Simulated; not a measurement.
# Br3PbCs, a composed functional: a self-consistent calculation at fixed positions

Program: an electronic-structure code (development build), plane waves with its own PAW datasets. The cell matches entry 1533063 of the Crystallography Open Database, at 1.015 times its volume per atom.

## Input

Lengths are in Å, energies in eV and positions fractional. Keys for the starting density, mixing and convergence are left out.

```yaml
crystal:
  lattice:
    - [5.898766, 0.0, 0.0]
    - [0.0, 5.898766, 0.0]
    - [0.0, 0.0, 5.898766]
  atoms:
    - { symbol: Br, position: [0.0, 0.5, 0.5] }
    - { symbol: Br, position: [0.5, 0.0, 0.5] }
    - { symbol: Br, position: [0.5, 0.5, 0.0] }
    - { symbol: Pb, position: [0.5, 0.5, 0.5] }
    - { symbol: Cs, position: [0.0, 0.0, 0.0] }
kpoints:
  mp_grid: { grid: [3, 3, 3], shift: [0.0, 0.0, 0.0] }
magnetization:
  spin_polarized: false
scf:
  occupations: { method: fermi_dirac }
  lower_state_search: "off"
hamiltonian:
  pseudopotentials: { kind: paw }
  xc: { exchange: { rpbe: 0.22, slater: 0.78 }, correlation: lda }
basis:
  ecutwfc: 420
```

## Result

- Free energy: -25428.6867 eV per cell, -5085.7373 eV per atom (its zero depends on the PAW datasets)
- Energy extrapolated to zero smearing: -25428.6867 eV per cell
- Valence electrons: 44
- k-points at the start of the run: 4
- Spin: not polarised

Electrons near each atom are the smooth valence density's integral over a sphere (radii in Å: Br 1.40, Pb 1.40, Cs 1.40). The spheres may overlap, only waves up to 11 Å⁻¹ are summed, and the values aren't ionic charges.

| Atom | Electrons |
|---|---|
| Br 1 | 6.06 |
| Br 2 | 6.06 |
| Br 3 | 6.06 |
| Pb 4 | 11.87 |
| Cs 5 | 6.66 |

Long-wave Fourier components of the smooth valence density, as its integral over the cell times exp(-iG·r), in electrons:

| h k l | d, Å | Re | Im |
|---|---|---|---|
| 0 0 1 | 5.899 | -10.7 | 0.00 |
| 0 1 0 | 5.899 | -10.7 | 0.00 |
| 1 0 0 | 5.899 | -10.7 | 0.00 |
| 0 1 1 | 4.171 | 9.99 | 0.00 |
| 0 1 -1 | 4.171 | 9.99 | 0.00 |
| 1 0 1 | 4.171 | 9.99 | 0.00 |
| 1 0 -1 | 4.171 | 9.99 | 0.00 |
| 1 1 0 | 4.171 | 9.99 | 0.00 |
| 1 -1 0 | 4.171 | 9.99 | 0.00 |
| 1 1 1 | 3.406 | 6.03 | 0.00 |
| 1 1 -1 | 3.406 | 6.03 | 0.00 |
| 1 -1 1 | 3.406 | 6.03 | 0.00 |
| 1 -1 -1 | 3.406 | 6.03 | 0.00 |
| 0 0 2 | 2.949 | 18.6 | 0.00 |

This state isn't known to be the ground state.
